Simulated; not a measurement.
# Ca2S2Cu2Se2, HSE06: a self-consistent calculation at fixed positions

Program: an electronic-structure code (development build), plane waves with its own PAW datasets. The cell is a known structure type with other elements put in, at an estimated volume. It was generated, and needn't be a real material.

## Input

Lengths are in Å, energies in eV and positions fractional. Keys for the starting density, mixing and convergence are left out.

```yaml
crystal:
  lattice:
    - [4.174675, 0.0, 0.0]
    - [0.0, 4.174675, 0.0]
    - [0.0, 0.0, 9.137643]
  atoms:
    - { symbol: Ca, position: [0.25, 0.25, 0.1677] }
    - { symbol: Ca, position: [0.75, 0.75, 0.8323] }
    - { symbol: S, position: [0.25, 0.25, 0.6648] }
    - { symbol: S, position: [0.75, 0.75, 0.3352] }
    - { symbol: Cu, position: [0.25, 0.75, 0.0] }
    - { symbol: Cu, position: [0.75, 0.25, 0.0] }
    - { symbol: Se, position: [0.25, 0.75, 0.5] }
    - { symbol: Se, position: [0.75, 0.25, 0.5] }
kpoints:
  mp_grid: { grid: [3, 3, 1], shift: [0, 0, 0] }
magnetization:
  spin_polarized: false
scf:
  occupations: { method: fermi_dirac }
hamiltonian:
  pseudopotentials: { kind: paw }
  xc: hse06
basis:
  ecutwfc: 420
```

## Result

The hybrid ran on the mesh above. Its free energy and density were then corrected to a 4×4×2 mesh, by adding the change that a PBE run showed between the two meshes.

- Free energy: -29624.2932 eV per cell, -3703.0367 eV per atom (its zero depends on the PAW datasets)
- Valence electrons: 102
- k-points at the start of the run: 3
- Spin: not polarised

Electrons near each atom are the smooth valence density's integral over a sphere (radii in Å: Ca 1.40, S 1.32, Cu 1.40, Se 1.40). The spheres may overlap, only waves up to 11 Å⁻¹ are summed, and the values aren't ionic charges.

| Atom | Electrons |
|---|---|
| Ca 1 | 8.61 |
| Ca 2 | 8.61 |
| S 3 | 5.28 |
| S 4 | 5.28 |
| Cu 5 | 18.56 |
| Cu 6 | 18.56 |
| Se 7 | 14.94 |
| Se 8 | 14.94 |

Long-wave Fourier components of the smooth valence density, as its integral over the cell times exp(-iG·r), in electrons:

| h k l | d, Å | Re | Im |
|---|---|---|---|
| 0 0 1 | 9.138 | 9.85 | 0.00 |
| 0 0 2 | 4.569 | 48.6 | 0.00 |
| 0 1 1 | 3.797 | -5.24 | 0.00 |
| 0 1 -1 | 3.797 | 5.24 | 0.00 |
| 1 0 1 | 3.797 | -5.24 | 0.00 |
| 1 0 -1 | 3.797 | 5.24 | 0.00 |
| 0 1 2 | 3.082 | -14.5 | 0.00 |
| 0 1 -2 | 3.082 | 14.5 | 0.00 |
| 1 0 2 | 3.082 | -14.5 | 0.00 |
| 1 0 -2 | 3.082 | 14.5 | 0.00 |
| 0 0 3 | 3.046 | 1.66 | 0.00 |
| 1 1 0 | 2.952 | 34.3 | 0.00 |
| 1 -1 0 | 2.952 | -34.3 | 0.00 |
| 1 1 1 | 2.809 | 4.74 | 0.00 |

This state isn't known to be the ground state.
